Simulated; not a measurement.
# Ge, PBEsol: a self-consistent calculation at fixed positions

Program: an electronic-structure code (development build), plane waves with its own PAW datasets. The system is an isolated atom, molecule or cluster in a periodic box.

## Input

Lengths are in Å, energies in eV and positions fractional. Keys for the starting density, mixing and convergence are left out.

```yaml
crystal:
  lattice:
    - [8.953302, 0.0, 0.0]
    - [0.0, 10.627601, 0.0]
    - [0.0, 0.0, 10.759195]
  atoms:
    - { symbol: Ge, position: [0.723185, 0.452796, 0.231369] }
kpoints:
  mp_grid: { grid: [1, 1, 1], shift: [0.0, 0.0, 0.0] }
magnetization:
  spin_polarized: false
scf:
  occupations: { method: fermi_dirac, width: 0.0498 }
  lower_state_search: "off"
hamiltonian:
  pseudopotentials: { kind: paw }
  xc: pbesol
basis:
  ecutwfc: 420
```

## Result

- Free energy: -4248.7607 eV per cell, -4248.7607 eV per atom (its zero depends on the PAW datasets)
- Energy extrapolated to zero smearing: -4248.6656 eV per cell
- Valence electrons: 14
- k-points at the start of the run: 1
- Spin: not polarised

Electrons near each atom are the smooth valence density's integral over a sphere (radii in Å: Ge 1.40). The spheres may overlap, only waves up to 11 Å⁻¹ are summed, and the values aren't ionic charges.

| Atom | Electrons |
|---|---|
| Ge 1 | 12.32 |

Long-wave Fourier components of the smooth valence density, as its integral over the cell times exp(-iG·r), in electrons:

| h k l | d, Å | Re | Im |
|---|---|---|---|
| 0 0 1 | 10.759 | 1.57 | -13.3 |
| 0 1 0 | 10.628 | -12.8 | -3.92 |
| 1 0 0 | 8.953 | -2.22 | 13.0 |
| 0 1 1 | 7.561 | -5.19 | 11.8 |
| 0 1 -1 | 7.561 | 2.31 | -12.7 |
| 1 0 1 | 6.882 | 12.2 | 3.58 |
| 1 0 -1 | 6.882 | -12.7 | -0.65 |
| 1 1 0 | 6.847 | 5.70 | -11.4 |
| 1 -1 0 | 6.847 | -1.62 | -12.6 |
| 1 1 1 | 5.777 | -10.3 | -6.75 |
| 1 1 -1 | 5.777 | 11.5 | 4.19 |
| 1 -1 1 | 5.777 | -12.3 | 0.14 |
| 1 -1 -1 | 5.777 | 11.9 | -2.98 |
| 0 0 2 | 5.380 | -11.7 | -2.80 |

This state isn't known to be the ground state.
